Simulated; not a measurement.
# Ga2Tm6Cd, PBE: a self-consistent calculation at fixed positions

Program: an electronic-structure code (development build), plane waves with its own PAW datasets. The cell is a known structure type with other elements put in, at an estimated volume. It was generated, and needn't be a real material.

## Input

Lengths are in Å, energies in eV and positions fractional. Keys for the starting density, mixing and convergence are left out.

```yaml
crystal:
  lattice:
    - [7.95373456, 0.0, 0.0]
    - [-3.97686778, 6.88814178, 0.0]
    - [0.0, 0.0, 4.09174241]
  atoms:
    - { symbol: Ga, position: [0.3333, 0.6667, 0.0] }
    - { symbol: Ga, position: [0.6667, 0.3333, 0.0] }
    - { symbol: Tm, position: [0.242, 0.0, 0.0] }
    - { symbol: Tm, position: [0.758, 0.758, 0.0] }
    - { symbol: Tm, position: [0.0, 0.242, 0.0] }
    - { symbol: Tm, position: [0.597, 0.0, 0.5] }
    - { symbol: Tm, position: [0.403, 0.403, 0.5] }
    - { symbol: Tm, position: [0.0, 0.597, 0.5] }
    - { symbol: Cd, position: [0.0, 0.0, 0.5] }
kpoints:
  mp_grid: { grid: [3, 3, 5], shift: [0.0, 0.0, 0.0] }
magnetization:
  spin_polarized: true
scf:
  occupations: { method: fermi_dirac }
hamiltonian:
  pseudopotentials: { kind: paw }
  xc: pbe
basis:
  ecutwfc: 420
```

## Result

- Free energy: -93291.6799 eV per cell, -10365.7422 eV per atom (its zero depends on the PAW datasets)
- Energy extrapolated to zero smearing: -93291.0105 eV per cell
- Valence electrons: 184
- k-points at the start of the run: 12
- Spin: collinear
- Total spin moment of the cell: about 7.8 μB

Electrons near each atom are the smooth valence density's integral over a sphere (radii in Å: Ga 1.40, Tm 1.40, Cd 1.40). The spheres may overlap, only waves up to 11 Å⁻¹ are summed, and the values aren't ionic charges. The spin moments are the program's own, from other spheres that don't overlap.

| Atom | Electrons | Spin moment, μB |
|---|---|---|
| Ga 1 | 12.07 | 0.04 |
| Ga 2 | 12.07 | 0.04 |
| Tm 3 | 20.96 | 1.30 |
| Tm 4 | 20.96 | 1.30 |
| Tm 5 | 20.96 | 1.30 |
| Tm 6 | 20.85 | 1.31 |
| Tm 7 | 20.84 | 1.31 |
| Tm 8 | 20.85 | 1.31 |
| Cd 9 | 19.19 | 0.00 |

Long-wave Fourier components of the smooth valence density, as its integral over the cell times exp(-iG·r), in electrons:

| h k l | d, Å | Re | Im |
|---|---|---|---|
| 1 0 0 | 6.888 | 16.1 | 0.00 |
| 0 1 0 | 6.888 | 16.1 | 0.00 |
| 1 -1 0 | 6.888 | 16.0 | 0.00 |
| 0 0 1 | 4.092 | 5.36 | 0.00 |
| 1 1 0 | 3.977 | -2.77 | 3.43 |
| 2 -1 0 | 3.977 | -2.77 | -3.43 |
| 1 -2 0 | 3.977 | -2.77 | 3.43 |
| 0 1 1 | 3.518 | 5.01 | 0.00 |
| 0 1 -1 | 3.518 | 5.01 | 0.00 |
| 1 0 1 | 3.518 | 5.01 | 0.00 |
| 1 0 -1 | 3.518 | 5.01 | 0.00 |
| 1 -1 1 | 3.518 | 5.00 | 0.00 |
| 1 -1 -1 | 3.518 | 5.00 | 0.00 |
| 2 0 0 | 3.444 | 16.7 | 0.00 |

This state isn't known to be the ground state. An open f shell has many self-consistent states, and a run often ends in a higher one.
